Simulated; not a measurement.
# Ho2Nb2O8, PBE: a self-consistent calculation at fixed positions

Program: an electronic-structure code (development build), plane waves with its own PAW datasets. The cell is a known structure type with other elements put in, at an estimated volume. It was generated, and needn't be a real material.

## Input

Lengths are in Å, energies in eV and positions fractional. Keys for the starting density, mixing and convergence are left out.

```yaml
crystal:
  lattice:
    - [5.145814, 0.0, 0.0]
    - [0.0, 5.488861, 0.0]
    - [-0.601138, 0.0, 5.300475]
  atoms:
    - { symbol: Ho, position: [0.5, 0.73345, 0.25] }
    - { symbol: Ho, position: [0.5, 0.26655, 0.75] }
    - { symbol: Nb, position: [0.0, 0.1945, 0.25] }
    - { symbol: Nb, position: [0.0, 0.8055, 0.75] }
    - { symbol: O, position: [0.2491, 0.4171, 0.3987] }
    - { symbol: O, position: [0.7509, 0.4171, 0.1013] }
    - { symbol: O, position: [0.7509, 0.5829, 0.6013] }
    - { symbol: O, position: [0.2491, 0.5829, 0.8987] }
    - { symbol: O, position: [0.2316, 0.0617, 0.0041] }
    - { symbol: O, position: [0.7684, 0.0617, 0.4959] }
    - { symbol: O, position: [0.7684, 0.9383, 0.9959] }
    - { symbol: O, position: [0.2316, 0.9383, 0.5041] }
kpoints:
  mp_grid: { grid: [4, 4, 4], shift: [0.0, 0.5, 0.0] }
magnetization:
  spin_polarized: false
scf:
  occupations: { method: fermi_dirac, width: 0.0242 }
  lower_state_search: "off"
hamiltonian:
  pseudopotentials: { kind: paw }
  xc: pbe
basis:
  ecutwfc: 420
```

## Result

- Free energy: -36292.3994 eV per cell, -3024.3666 eV per atom (its zero depends on the PAW datasets)
- Energy extrapolated to zero smearing: -36292.3156 eV per cell
- Valence electrons: 116
- k-points at the start of the run: 20
- Spin: not polarised

Electrons near each atom are the smooth valence density's integral over a sphere (radii in Å: Ho 1.40, Nb 1.40, O 0.95). The spheres may overlap, only waves up to 11 Å⁻¹ are summed, and the values aren't ionic charges.

| Atom | Electrons |
|---|---|
| Ho 1 | 18.94 |
| Ho 2 | 18.94 |
| Nb 3 | 12.02 |
| Nb 4 | 12.02 |
| O 5 | 5.74 |
| O 6 | 5.74 |
| O 7 | 5.74 |
| O 8 | 5.74 |
| O 9 | 5.74 |
| O 10 | 5.74 |
| O 11 | 5.74 |
| O 12 | 5.74 |

Long-wave Fourier components of the smooth valence density, as the integral over the cell of the density times exp(-iG·r), in electrons:

| h k l | d, Å | Re | Im |
|---|---|---|---|
| 0 1 0 | 5.489 | 4.51 | 0.00 |
| 1 0 0 | 5.113 | -12.6 | 0.00 |
| 0 1 1 | 3.813 | 9.11 | 0.00 |
| 0 1 -1 | 3.813 | -9.11 | 0.00 |
| 1 1 0 | 3.741 | 10.7 | 0.00 |
| 1 -1 0 | 3.741 | 10.7 | 0.00 |
| 1 1 -1 | 3.183 | 41.7 | 0.00 |
| 1 -1 -1 | 3.183 | -41.7 | 0.00 |
| 1 1 1 | 2.944 | -38.3 | 0.00 |
| 1 -1 1 | 2.944 | 38.3 | 0.00 |
| 0 2 0 | 2.744 | -13.4 | 0.00 |
| 0 0 2 | 2.650 | -14.9 | 0.00 |
| 2 0 0 | 2.557 | 3.31 | 0.00 |
| 1 0 -2 | 2.469 | 0.48 | 0.00 |

This state isn't known to be the ground state. Spin polarisation was switched off, and a magnetic state may lie much lower.
